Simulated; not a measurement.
# Se2Cu3Cl2O6, PBE: a self-consistent calculation at fixed positions

Program: an electronic-structure code (development build), plane waves with its own PAW datasets. The cell matches entry 2015726 of the Crystallography Open Database, at 0.978 times its volume per atom.

## Input

Lengths are in Å, energies in eV and positions fractional. Keys for the starting density, mixing and convergence are left out.

```yaml
crystal:
  lattice:
    - [4.434122, 3.085565, 0.0]
    - [4.434122, -3.085565, 0.0]
    - [2.603501, 0.0, -7.061647]
  atoms:
    - { symbol: Se, position: [0.84244, 0.84244, 0.73715] }
    - { symbol: Se, position: [0.15756, 0.15756, 0.26285] }
    - { symbol: Cu, position: [0.0, 0.0, 0.0] }
    - { symbol: Cu, position: [0.43034, 0.43034, 0.82039] }
    - { symbol: Cu, position: [0.56966, 0.56966, 0.17961] }
    - { symbol: Cl, position: [0.28908, 0.28908, 0.62983] }
    - { symbol: Cl, position: [0.71092, 0.71092, 0.37017] }
    - { symbol: O, position: [0.72895, 0.11095, 0.8494] }
    - { symbol: O, position: [0.88905, 0.27105, 0.1506] }
    - { symbol: O, position: [0.27105, 0.88905, 0.1506] }
    - { symbol: O, position: [0.11095, 0.72895, 0.8494] }
    - { symbol: O, position: [0.3508, 0.3508, 0.1343] }
    - { symbol: O, position: [0.6492, 0.6492, 0.8657] }
kpoints:
  mp_grid: { grid: [4, 4, 3], shift: [0.5, 0.5, 0.0] }
magnetization:
  spin_polarized: false
scf:
  occupations: { method: fermi_dirac }
  lower_state_search: "off"
hamiltonian:
  pseudopotentials: { kind: paw }
  xc: pbe
basis:
  ecutwfc: 420
```

## Result

- Free energy: -36370.1232 eV per cell, -2797.7018 eV per atom (its zero depends on the PAW datasets)
- Energy extrapolated to zero smearing: -36370.0441 eV per cell
- Valence electrons: 139
- k-points at the start of the run: 16
- Spin: not polarised

Electrons near each atom are the smooth valence density's integral over a sphere (radii in Å: Se 1.40, Cu 1.40, Cl 1.28, O 0.95). The spheres may overlap, only waves up to 11 Å⁻¹ are summed, and the values aren't ionic charges.

| Atom | Electrons |
|---|---|
| Se 1 | 16.80 |
| Se 2 | 16.80 |
| Cu 3 | 19.09 |
| Cu 4 | 18.90 |
| Cu 5 | 18.90 |
| Cl 6 | 6.21 |
| Cl 7 | 6.21 |
| O 8 | 5.78 |
| O 9 | 5.78 |
| O 10 | 5.78 |
| O 11 | 5.78 |
| O 12 | 5.81 |
| O 13 | 5.81 |

Long-wave Fourier components of the smooth valence density, as its integral over the cell times exp(-iG·r), in electrons:

| h k l | d, Å | Re | Im |
|---|---|---|---|
| 0 0 1 | 7.062 | 43.2 | 0.00 |
| 0 1 0 | 4.957 | -1.34 | 0.00 |
| 1 0 0 | 4.957 | -1.34 | 0.00 |
| 0 1 1 | 4.518 | -6.71 | 0.00 |
| 1 0 1 | 4.518 | -6.71 | 0.00 |
| 1 1 1 | 4.292 | -19.4 | 0.00 |
| 1 1 0 | 4.160 | 26.2 | 0.00 |
| 0 1 -1 | 3.713 | 13.9 | 0.00 |
| 1 0 -1 | 3.713 | 13.9 | 0.00 |
| 0 0 2 | 3.531 | -34.8 | 0.00 |
| 1 1 2 | 3.317 | -7.56 | 0.00 |
| 0 1 2 | 3.205 | 13.9 | 0.00 |
| 1 0 2 | 3.205 | 13.9 | 0.00 |
| 1 1 -1 | 3.141 | 80.5 | 0.00 |

This state isn't known to be the ground state.
